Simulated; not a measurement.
# O3Sn2K2, CAM-B3LYP: a self-consistent calculation at fixed positions

Program: an electronic-structure code (development build), plane waves with its own PAW datasets. The cell is strained, with displaced atoms. It was generated, and needn't be a real material.

## Input

Lengths are in Å, energies in eV and positions fractional. Keys for the starting density, mixing and convergence are left out.

```yaml
crystal:
  lattice:
    - [3.069088, 1.766669, 4.879751]
    - [-3.059432, 1.782528, 4.867932]
    - [0.018562, -3.533375, 4.868102]
  atoms:
    - { symbol: O, position: [0.010059, 0.010095, 0.503472] }
    - { symbol: O, position: [0.488236, 0.01202, 0.007088] }
    - { symbol: O, position: [0.991649, 0.50642, 0.990935] }
    - { symbol: Sn, position: [0.264122, 0.239236, 0.247945] }
    - { symbol: Sn, position: [0.753276, 0.775661, 0.759134] }
    - { symbol: K, position: [0.003989, 0.996248, 0.010796] }
    - { symbol: K, position: [0.506114, 0.493122, 0.484493] }
kpoints:
  mp_grid: { grid: [2, 2, 2], shift: [0, 0, 0] }
magnetization:
  spin_polarized: false
scf:
  occupations: { method: fermi_dirac }
hamiltonian:
  pseudopotentials: { kind: paw }
  xc: cam_b3lyp
basis:
  ecutwfc: 420
```

## Result

The hybrid ran on the mesh above. Its free energy and density were then corrected to a 4×4×4 mesh, by adding the change that a BLYP run showed between the two meshes.

- Free energy: -16888.4595 eV per cell, -2412.6371 eV per atom (its zero depends on the PAW datasets)
- Valence electrons: 64
- k-points at the start of the run: 8
- Spin: not polarised

Electrons near each atom are the smooth valence density's integral over a sphere (radii in Å: O 0.95, Sn 1.40, K 1.40). The spheres may overlap, only waves up to 11 Å⁻¹ are summed, and the values aren't ionic charges.

| Atom | Electrons |
|---|---|
| O 1 | 5.68 |
| O 2 | 5.73 |
| O 3 | 5.65 |
| Sn 4 | 12.32 |
| Sn 5 | 12.36 |
| K 6 | 7.82 |
| K 7 | 7.81 |

Long-wave Fourier components of the smooth valence density, as its integral over the cell times exp(-iG·r), in electrons:

| h k l | d, Å | Re | Im |
|---|---|---|---|
| 0 1 0 | 4.995 | 8.01 | -0.79 |
| 1 0 0 | 4.986 | 4.84 | -0.33 |
| 0 0 1 | 4.986 | 6.32 | -0.95 |
| 1 1 1 | 4.872 | -19.0 | -0.22 |
| 1 0 1 | 4.305 | -13.0 | 2.22 |
| 1 1 0 | 4.299 | -12.9 | 1.36 |
| 0 1 1 | 4.279 | -12.9 | 1.75 |
| 0 1 -1 | 3.071 | 22.2 | 0.23 |
| 1 -1 0 | 3.064 | 22.1 | -1.88 |
| 1 0 -1 | 3.058 | 22.1 | -1.40 |
| 2 1 1 | 3.014 | 21.4 | -2.46 |
| 1 2 1 | 3.009 | 21.1 | -0.52 |
| 1 1 2 | 3.007 | 21.1 | -2.93 |
| 1 -1 1 | 2.618 | -14.1 | -1.56 |

This state isn't known to be the ground state.
